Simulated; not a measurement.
# Pb4Tl8Zr4S16, r2SCAN: a self-consistent calculation at fixed positions

Program: an electronic-structure code (development build), plane waves with its own PAW datasets. The cell is a slab in vacuum. It was generated, and needn't be a real material.

## Input

Lengths are in Å, energies in eV and positions fractional. Keys for the starting density, mixing and convergence are left out.

```yaml
crystal:
  lattice:
    - [9.00312, 0.0, 0.0]
    - [2.061986, 6.566796, 0.0]
    - [0.0, 0.0, 25.077469]
  atoms:
    - { symbol: Pb, position: [0.576013, 0.925966, 0.240904] }
    - { symbol: Pb, position: [0.150862, 0.097728, 0.518886] }
    - { symbol: Pb, position: [0.719043, 0.319266, 0.173831] }
    - { symbol: Pb, position: [0.24277, 0.578276, 0.440313] }
    - { symbol: Tl, position: [0.10154, 0.939322, 0.238069] }
    - { symbol: Tl, position: [0.622704, 0.096666, 0.517475] }
    - { symbol: Tl, position: [0.280578, 0.807382, 0.102992] }
    - { symbol: Tl, position: [0.873654, 0.991937, 0.387117] }
    - { symbol: Tl, position: [0.239977, 0.372257, 0.164044] }
    - { symbol: Tl, position: [0.724312, 0.519175, 0.453261] }
    - { symbol: Tl, position: [0.450518, 0.25524, 0.029881] }
    - { symbol: Tl, position: [0.954468, 0.476322, 0.326369] }
    - { symbol: Zr, position: [0.882221, 0.789829, 0.088135] }
    - { symbol: Zr, position: [0.393294, 0.999681, 0.390548] }
    - { symbol: Zr, position: [0.938274, 0.306759, 0.030414] }
    - { symbol: Zr, position: [0.466476, 0.480617, 0.324838] }
    - { symbol: S, position: [0.984694, 0.054331, 0.114575] }
    - { symbol: S, position: [0.516067, 0.304038, 0.410889] }
    - { symbol: S, position: [0.675249, 0.571076, 0.07329] }
    - { symbol: S, position: [0.230394, 0.723297, 0.335634] }
    - { symbol: S, position: [0.776579, 0.020235, 0.003161] }
    - { symbol: S, position: [0.341029, 0.158944, 0.292874] }
    - { symbol: S, position: [0.122618, 0.520772, 0.048578] }
    - { symbol: S, position: [0.619413, 0.694114, 0.34378] }
    - { symbol: S, position: [0.892962, 0.616939, 0.192653] }
    - { symbol: S, position: [0.393673, 0.799088, 0.47748] }
    - { symbol: S, position: [0.54925, 0.075223, 0.135843] }
    - { symbol: S, position: [0.103759, 0.212461, 0.426188] }
    - { symbol: S, position: [0.41746, 0.610678, 0.229939] }
    - { symbol: S, position: [0.910295, 0.775429, 0.511787] }
    - { symbol: S, position: [0.776463, 0.173453, 0.291544] }
    - { symbol: S, position: [0.230375, 0.005761, 0.000691] }
kpoints:
  mp_grid: { grid: [2, 3, 1], shift: [0.5, 0.5, 0.0] }
magnetization:
  spin_polarized: false
scf:
  occupations: { method: fermi_dirac }
  lower_state_search: "off"
hamiltonian:
  pseudopotentials: { kind: paw }
  xc: r2scan
basis:
  ecutwfc: 500
```

## Result

- Free energy: -170647.3879 eV per cell, -5332.7309 eV per atom (its zero depends on the PAW datasets)
- Energy extrapolated to zero smearing: -170647.2741 eV per cell
- Valence electrons: 304
- k-points at the start of the run: 3
- Spin: not polarised

Electrons near each atom are the smooth valence density's integral over a sphere (radii in Å: Pb 1.40, Tl 1.40, Zr 1.40, S 1.32). The spheres may overlap, only waves up to 11 Å⁻¹ are summed, and the values aren't ionic charges.

| Atom | Electrons |
|---|---|
| Pb 1 | 11.89 |
| Pb 2 | 11.93 |
| Pb 3 | 11.83 |
| Pb 4 | 11.98 |
| Tl 5 | 11.16 |
| Tl 6 | 11.16 |
| Tl 7 | 11.22 |
| Tl 8 | 11.20 |
| Tl 9 | 11.17 |
| Tl 10 | 11.18 |
| Tl 11 | 11.15 |
| Tl 12 | 11.15 |
| Zr 13 | 9.82 |
| Zr 14 | 9.75 |
| Zr 15 | 9.63 |
| Zr 16 | 10.20 |
| S 17 | 5.47 |
| S 18 | 5.47 |
| S 19 | 5.22 |
| S 20 | 5.44 |
| S 21 | 5.20 |
| S 22 | 5.34 |
| S 23 | 5.33 |
| S 24 | 5.46 |
| S 25 | 5.17 |
| S 26 | 5.43 |
| S 27 | 5.24 |
| S 28 | 5.37 |
| S 29 | 5.30 |
| S 30 | 5.08 |
| S 31 | 5.23 |
| S 32 | 5.09 |

Long-wave Fourier components of the smooth valence density, as its integral over the cell times exp(-iG·r), in electrons:

| h k l | d, Å | Re | Im |
|---|---|---|---|
| 0 0 1 | 25.078 | -19.9 | -164 |
| 0 0 2 | 12.539 | 39.0 | -1.28 |
| 1 0 0 | 8.590 | -4.13 | -4.85 |
| 0 0 3 | 8.359 | -9.18 | -52.2 |
| 1 0 1 | 8.126 | 10.5 | 11.7 |
| 1 0 -1 | 8.126 | 13.3 | -3.86 |
| 1 0 2 | 7.086 | 14.4 | -16.0 |
| 1 0 -2 | 7.086 | 7.08 | 7.83 |
| 0 1 0 | 6.567 | 15.0 | -11.9 |
| 0 1 1 | 6.353 | -1.69 | -4.87 |
| 0 1 -1 | 6.353 | -6.18 | -11.5 |
| 0 0 4 | 6.269 | 20.0 | -11.6 |
| 1 1 0 | 6.187 | 9.00 | 3.72 |
| 1 1 1 | 6.007 | -0.38 | -0.34 |

This state isn't known to be the ground state.
